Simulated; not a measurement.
# CeZn2Mg, PBE: a self-consistent calculation at fixed positions

Program: an electronic-structure code (development build), plane waves with its own PAW datasets. The cell matches entry 2214423 of the Crystallography Open Database, at 1.000 times its volume per atom.

## Input

Lengths are in Å, energies in eV and positions fractional. Keys for the starting density, mixing and convergence are left out.

```yaml
crystal:
  lattice:
    - [0.0, 3.518007, 3.518007]
    - [3.518007, 0.0, 3.518007]
    - [3.518007, 3.518007, 0.0]
  atoms:
    - { symbol: Ce, position: [0.0, 0.0, 0.0] }
    - { symbol: Zn, position: [0.25, 0.25, 0.25] }
    - { symbol: Zn, position: [0.75, 0.75, 0.75] }
    - { symbol: Mg, position: [0.5, 0.5, 0.5] }
kpoints:
  mp_grid: { grid: [5, 5, 5], shift: [0.0, 0.0, 0.0] }
magnetization:
  spin_polarized: false
scf:
  occupations: { method: fermi_dirac }
  lower_state_search: "off"
hamiltonian:
  pseudopotentials: { kind: paw }
  xc: pbe
basis:
  ecutwfc: 420
```

## Result

- Free energy: -15138.6658 eV per cell, -3784.6664 eV per atom (its zero depends on the PAW datasets)
- Energy extrapolated to zero smearing: -15138.5627 eV per cell
- Valence electrons: 46
- k-points at the start of the run: 10
- Spin: not polarised

Electrons near each atom are the smooth valence density's integral over a sphere (radii in Å: Ce 1.40, Zn 1.40, Mg 1.40). The spheres may overlap, only waves up to 11 Å⁻¹ are summed, and the values aren't ionic charges.

| Atom | Electrons |
|---|---|
| Ce 1 | 9.31 |
| Zn 2 | 11.15 |
| Zn 3 | 11.15 |
| Mg 4 | 8.83 |

Long-wave Fourier components of the smooth valence density, as its integral over the cell times exp(-iG·r), in electrons:

| h k l | d, Å | Re | Im |
|---|---|---|---|
| 0 0 1 | 4.062 | -1.19 | 0.00 |
| 0 1 0 | 4.062 | -1.19 | 0.00 |
| 1 0 0 | 4.062 | -1.19 | 0.00 |
| 1 1 1 | 4.062 | -1.19 | 0.00 |
| 0 1 1 | 3.518 | -4.98 | 0.00 |
| 1 0 1 | 3.518 | -4.98 | 0.00 |
| 1 1 0 | 3.518 | -4.98 | 0.00 |
| 1 2 1 | 2.488 | 24.5 | 0.00 |
| 2 1 1 | 2.488 | 24.5 | 0.00 |
| 0 1 -1 | 2.488 | 24.5 | 0.00 |
| 1 0 -1 | 2.488 | 24.5 | 0.00 |
| 1 1 2 | 2.488 | 24.5 | 0.00 |
| 1 -1 0 | 2.488 | 24.5 | 0.00 |
| 0 1 2 | 2.121 | -3.97 | 0.00 |

This state isn't known to be the ground state.
